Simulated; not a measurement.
# Rh4Sb2, a composed functional: a self-consistent calculation at fixed positions

Program: an electronic-structure code (development build), plane waves with its own PAW datasets. The cell is a known structure type with other elements put in, at an estimated volume. It was generated, and needn't be a real material.

## Input

Lengths are in Å, energies in eV and positions fractional. Keys for the starting density, mixing and convergence are left out.

```yaml
crystal:
  lattice:
    - [4.06946567, 0.0, 0.0]
    - [0.0, 4.06946567, 0.0]
    - [0.0, 0.0, 6.20937833]
  atoms:
    - { symbol: Rh, position: [0.0, 0.0, 0.0] }
    - { symbol: Rh, position: [0.5, 0.5, 0.0] }
    - { symbol: Sb, position: [0.5, 0.0, 0.7] }
    - { symbol: Sb, position: [0.0, 0.5, 0.3] }
    - { symbol: Rh, position: [0.5, 0.0, 0.27] }
    - { symbol: Rh, position: [0.0, 0.5, 0.73] }
kpoints:
  mp_grid: { grid: [5, 5, 3], shift: [0.5, 0.5, 0.5] }
magnetization:
  spin_polarized: false
scf:
  occupations: { method: fermi_dirac, width: 0.0374 }
  lower_state_search: "off"
hamiltonian:
  pseudopotentials: { kind: paw }
  xc: { exchange: { slater: 0.51, rpw86: 0.49 }, correlation: pbesol }
basis:
  ecutwfc: 420
```

## Result

- Free energy: -38202.9425 eV per cell, -6367.1571 eV per atom (its zero depends on the PAW datasets)
- Energy extrapolated to zero smearing: -38202.9256 eV per cell
- Valence electrons: 98
- k-points at the start of the run: 12
- Spin: not polarised

Electrons near each atom are the smooth valence density's integral over a sphere (radii in Å: Rh 1.40, Sb 1.40). The spheres may overlap, only waves up to 11 Å⁻¹ are summed, and the values aren't ionic charges.

| Atom | Electrons |
|---|---|
| Rh 1 | 16.46 |
| Rh 2 | 16.46 |
| Sb 3 | 13.20 |
| Sb 4 | 13.20 |
| Rh 5 | 16.38 |
| Rh 6 | 16.38 |

Long-wave Fourier components of the smooth valence density, as the integral over the cell of the density times exp(-iG·r), in electrons:

| h k l | d, Å | Re | Im |
|---|---|---|---|
| 0 0 1 | 6.209 | 18.4 | 0.00 |
| 0 1 1 | 3.404 | 0.00 | -4.89 |
| 0 1 -1 | 3.404 | 0.00 | 4.89 |
| 1 0 1 | 3.404 | 0.00 | 4.89 |
| 1 0 -1 | 3.404 | 0.00 | -4.89 |
| 0 0 2 | 3.105 | -14.0 | 0.00 |
| 1 1 0 | 2.877 | -17.1 | 0.00 |
| 1 -1 0 | 2.877 | -17.1 | 0.00 |
| 1 1 1 | 2.611 | 25.9 | 0.00 |
| 1 1 -1 | 2.611 | 25.9 | 0.00 |
| 1 -1 1 | 2.611 | 25.9 | 0.00 |
| 1 -1 -1 | 2.611 | 25.9 | 0.00 |
| 0 1 2 | 2.468 | 0.00 | -4.25 |
| 0 1 -2 | 2.468 | 0.00 | 4.25 |

This state isn't known to be the ground state.
